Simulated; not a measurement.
# Bi4Er2Au2, PBE: a self-consistent calculation at fixed positions

Program: an electronic-structure code (development build), plane waves with its own PAW datasets. The cell is a known structure type with other elements put in, then strained and with its atoms displaced. It was generated, and needn't be a real material.

## Input

Lengths are in Å, energies in eV and positions fractional. Keys for the starting density, mixing and convergence are left out.

```yaml
crystal:
  lattice:
    - [4.558873, -0.015118, -0.012291]
    - [-0.015118, 4.537719, -0.003824]
    - [-0.026048, -0.008105, 9.695579]
  atoms:
    - { symbol: Bi, position: [0.302134, 0.284428, 0.831717] }
    - { symbol: Bi, position: [0.755014, 0.723788, 0.184441] }
    - { symbol: Er, position: [0.739066, 0.79084, 0.789008] }
    - { symbol: Er, position: [0.257521, 0.25209, 0.224676] }
    - { symbol: Bi, position: [0.775165, 0.220073, 0.469487] }
    - { symbol: Bi, position: [0.247026, 0.760414, 0.492307] }
    - { symbol: Au, position: [0.760951, 0.231768, 0.002306] }
    - { symbol: Au, position: [0.259617, 0.752311, 0.996445] }
kpoints:
  mp_grid: { grid: [4, 4, 2], shift: [0.0, 0.5, 0.5] }
magnetization:
  spin_polarized: false
scf:
  occupations: { method: fermi_dirac }
  lower_state_search: "off"
hamiltonian:
  pseudopotentials: { kind: paw }
  xc: pbe
basis:
  ecutwfc: 420
```

## Result

- Free energy: -100060.0925 eV per cell, -12507.5116 eV per atom (its zero depends on the PAW datasets)
- Energy extrapolated to zero smearing: -100059.5360 eV per cell
- Valence electrons: 142
- k-points at the start of the run: 16
- Spin: not polarised

Electrons near each atom are the smooth valence density's integral over a sphere (radii in Å: Bi 1.40, Er 1.40, Au 1.40). The spheres may overlap, only waves up to 11 Å⁻¹ are summed, and the values aren't ionic charges.

| Atom | Electrons |
|---|---|
| Bi 1 | 13.06 |
| Bi 2 | 12.97 |
| Er 3 | 20.06 |
| Er 4 | 20.06 |
| Bi 5 | 12.88 |
| Bi 6 | 12.86 |
| Au 7 | 18.03 |
| Au 8 | 18.02 |

Long-wave Fourier components of the smooth valence density, as its integral over the cell times exp(-iG·r), in electrons:

| h k l | d, Å | Re | Im |
|---|---|---|---|
| 0 0 1 | 9.695 | 29.3 | -4.19 |
| 0 0 2 | 4.848 | 6.02 | 9.91 |
| 1 0 0 | 4.559 | -3.22 | 0.37 |
| 0 1 0 | 4.538 | 4.88 | -0.26 |
| 1 0 -1 | 4.134 | 9.87 | 5.04 |
| 1 0 1 | 4.117 | -17.1 | -2.84 |
| 0 1 -1 | 4.112 | 15.4 | -3.45 |
| 0 1 1 | 4.107 | -18.3 | 3.88 |
| 1 0 -2 | 3.330 | 4.58 | 1.17 |
| 0 1 -2 | 3.316 | -0.70 | -1.15 |
| 1 0 2 | 3.312 | 4.31 | -3.66 |
| 0 1 2 | 3.310 | 5.47 | 2.87 |
| 0 0 3 | 3.232 | -24.5 | -0.70 |
| 1 -1 0 | 3.227 | 5.14 | 6.81 |

This state isn't known to be the ground state.
